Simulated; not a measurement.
# Pd4Al2Ca4, r2SCAN: a self-consistent calculation at fixed positions

Program: an electronic-structure code (development build), plane waves with its own PAW datasets. The cell is disordered. It was generated, and needn't be a real material.

## Input

Lengths are in Å, energies in eV and positions fractional. Keys for the starting density, mixing and convergence are left out.

```yaml
crystal:
  lattice:
    - [5.765927, -0.875401, 0.235779]
    - [-0.870262, 6.280418, 0.84384]
    - [0.214936, 0.277584, 6.374104]
  atoms:
    - { symbol: Pd, position: [0.156773, 0.298139, 0.563679] }
    - { symbol: Pd, position: [0.821995, 0.245891, 0.892899] }
    - { symbol: Pd, position: [0.227108, 0.974657, 0.870927] }
    - { symbol: Pd, position: [0.680487, 0.810741, 0.934814] }
    - { symbol: Al, position: [0.526043, 0.640276, 0.518543] }
    - { symbol: Al, position: [0.908574, 0.001617, 0.250656] }
    - { symbol: Ca, position: [0.500477, 0.074742, 0.446537] }
    - { symbol: Ca, position: [0.993047, 0.67924, 0.613666] }
    - { symbol: Ca, position: [0.376316, 0.362815, 0.048411] }
    - { symbol: Ca, position: [0.965706, 0.563347, 0.164517] }
kpoints:
  mp_grid: { grid: [3, 3, 3], shift: [0.0, 0.5, 0.5] }
magnetization:
  spin_polarized: false
scf:
  occupations: { method: cold, width: 0.2604 }
  lower_state_search: "off"
hamiltonian:
  pseudopotentials: { kind: paw }
  xc: r2scan
basis:
  ecutwfc: 500
```

## Result

- Free energy: -36312.4315 eV per cell, -3631.2431 eV per atom (its zero depends on the PAW datasets)
- Energy extrapolated to zero smearing: -36312.4347 eV per cell
- Valence electrons: 118
- k-points at the start of the run: 14
- Spin: not polarised

Electrons near each atom are the smooth valence density's integral over a sphere (radii in Å: Pd 1.40, Al 1.40, Ca 1.40). The spheres may overlap, only waves up to 11 Å⁻¹ are summed, and the values aren't ionic charges.

| Atom | Electrons |
|---|---|
| Pd 1 | 17.29 |
| Pd 2 | 17.28 |
| Pd 3 | 17.25 |
| Pd 4 | 17.22 |
| Al 5 | 1.97 |
| Al 6 | 2.01 |
| Ca 7 | 8.53 |
| Ca 8 | 8.61 |
| Ca 9 | 8.49 |
| Ca 10 | 8.54 |

Long-wave Fourier components of the smooth valence density, as its integral over the cell times exp(-iG·r), in electrons:

| h k l | d, Å | Re | Im |
|---|---|---|---|
| 0 0 1 | 6.245 | 19.7 | 25.9 |
| 0 1 0 | 6.027 | 9.02 | -11.7 |
| 1 0 0 | 5.569 | 13.1 | -2.45 |
| 1 -1 0 | 4.860 | 0.47 | 1.16 |
| 0 1 1 | 4.838 | 11.5 | 21.7 |
| 1 0 1 | 4.430 | -3.09 | 26.7 |
| 0 1 -1 | 3.965 | 5.53 | -3.58 |
| 1 -1 -1 | 3.939 | 3.15 | -2.50 |
| 1 0 -1 | 3.928 | -7.08 | 11.2 |
| 1 -1 1 | 3.740 | -0.70 | 0.56 |
| 1 1 0 | 3.599 | -24.1 | -6.89 |
| 1 1 1 | 3.420 | 29.4 | -5.05 |
| 0 0 2 | 3.123 | 26.1 | 13.4 |
| 1 -2 0 | 3.050 | -14.7 | -13.2 |

This state isn't known to be the ground state.
